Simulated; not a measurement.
# Cu2Cr4S8, r2SCAN: a self-consistent calculation at fixed positions

Program: an electronic-structure code (development build), plane waves with its own PAW datasets. The cell matches entry 9014559 of the Crystallography Open Database, at 1.049 times its volume per atom.

## Input

Lengths are in Å, energies in eV and positions fractional. Keys for the starting density, mixing and convergence are left out.

```yaml
crystal:
  lattice:
    - [0.0, 4.98856399, 4.98856399]
    - [4.98856399, 0.0, 4.98856399]
    - [4.98856399, 4.98856399, 0.0]
  atoms:
    - { symbol: Cu, position: [0.0, 0.0, 0.0], spin: 1.0 }
    - { symbol: Cu, position: [0.25, 0.25, 0.25], spin: 1.0 }
    - { symbol: Cr, position: [0.625, 0.625, 0.625], spin: 3.0 }
    - { symbol: Cr, position: [0.125, 0.625, 0.625], spin: 3.0 }
    - { symbol: Cr, position: [0.625, 0.625, 0.125], spin: 3.0 }
    - { symbol: Cr, position: [0.625, 0.125, 0.625], spin: 3.0 }
    - { symbol: S, position: [0.385, 0.385, 0.385] }
    - { symbol: S, position: [0.405, 0.865, 0.865] }
    - { symbol: S, position: [0.385, 0.385, 0.845] }
    - { symbol: S, position: [0.865, 0.405, 0.865] }
    - { symbol: S, position: [0.845, 0.385, 0.385] }
    - { symbol: S, position: [0.865, 0.865, 0.865] }
    - { symbol: S, position: [0.385, 0.845, 0.385] }
    - { symbol: S, position: [0.865, 0.865, 0.405] }
kpoints:
  mp_grid: { grid: [3, 3, 3], shift: [0.0, 0.0, 0.0] }
magnetization:
  spin_polarized: true
scf:
  occupations: { method: fermi_dirac, width: 0.0296 }
hamiltonian:
  pseudopotentials: { kind: paw }
  xc: r2scan
basis:
  ecutwfc: 500
```

## Result

- Free energy: -34052.1459 eV per cell, -2432.2961 eV per atom (its zero depends on the PAW datasets)
- Energy extrapolated to zero smearing: -34052.1367 eV per cell
- Valence electrons: 142
- k-points at the start of the run: 4
- Spin: collinear
- Total spin moment of the cell: about 10.2 μB

Electrons near each atom are the smooth valence density's integral over a sphere (radii in Å: Cu 1.40, Cr 1.40, S 1.32). The spheres may overlap, only waves up to 11 Å⁻¹ are summed, and the values aren't ionic charges. The spin moments are the program's own, from other spheres that don't overlap.

| Atom | Electrons | Spin moment, μB |
|---|---|---|
| Cu 1 | 18.60 | -0.22 |
| Cu 2 | 18.60 | -0.22 |
| Cr 3 | 13.44 | 2.71 |
| Cr 4 | 13.44 | 2.71 |
| Cr 5 | 13.44 | 2.71 |
| Cr 6 | 13.44 | 2.71 |
| S 7 | 5.45 | -0.15 |
| S 8 | 5.45 | -0.15 |
| S 9 | 5.45 | -0.15 |
| S 10 | 5.45 | -0.15 |
| S 11 | 5.45 | -0.15 |
| S 12 | 5.45 | -0.15 |
| S 13 | 5.45 | -0.15 |
| S 14 | 5.45 | -0.15 |

Long-wave Fourier components of the smooth valence density, as its integral over the cell times exp(-iG·r), in electrons:

| h k l | d, Å | Re | Im |
|---|---|---|---|
| 0 0 1 | 5.760 | -2.43 | 2.43 |
| 0 1 0 | 5.760 | -2.43 | 2.43 |
| 1 0 0 | 5.760 | -2.43 | 2.43 |
| 1 1 1 | 5.760 | -2.43 | -2.43 |
| 0 1 -1 | 3.527 | 31.4 | 0.00 |
| 1 0 -1 | 3.527 | 31.4 | 0.00 |
| 1 1 2 | 3.527 | 31.4 | 0.00 |
| 1 -1 0 | 3.527 | 31.4 | 0.00 |
| 1 2 1 | 3.527 | 31.4 | 0.00 |
| 2 1 1 | 3.527 | 31.4 | 0.00 |
| 0 1 2 | 3.008 | 27.3 | 27.3 |
| 0 2 1 | 3.008 | 27.3 | 27.3 |
| 1 0 2 | 3.008 | 27.3 | 27.3 |
| 1 1 -1 | 3.008 | 27.3 | -27.3 |

This state isn't known to be the ground state.
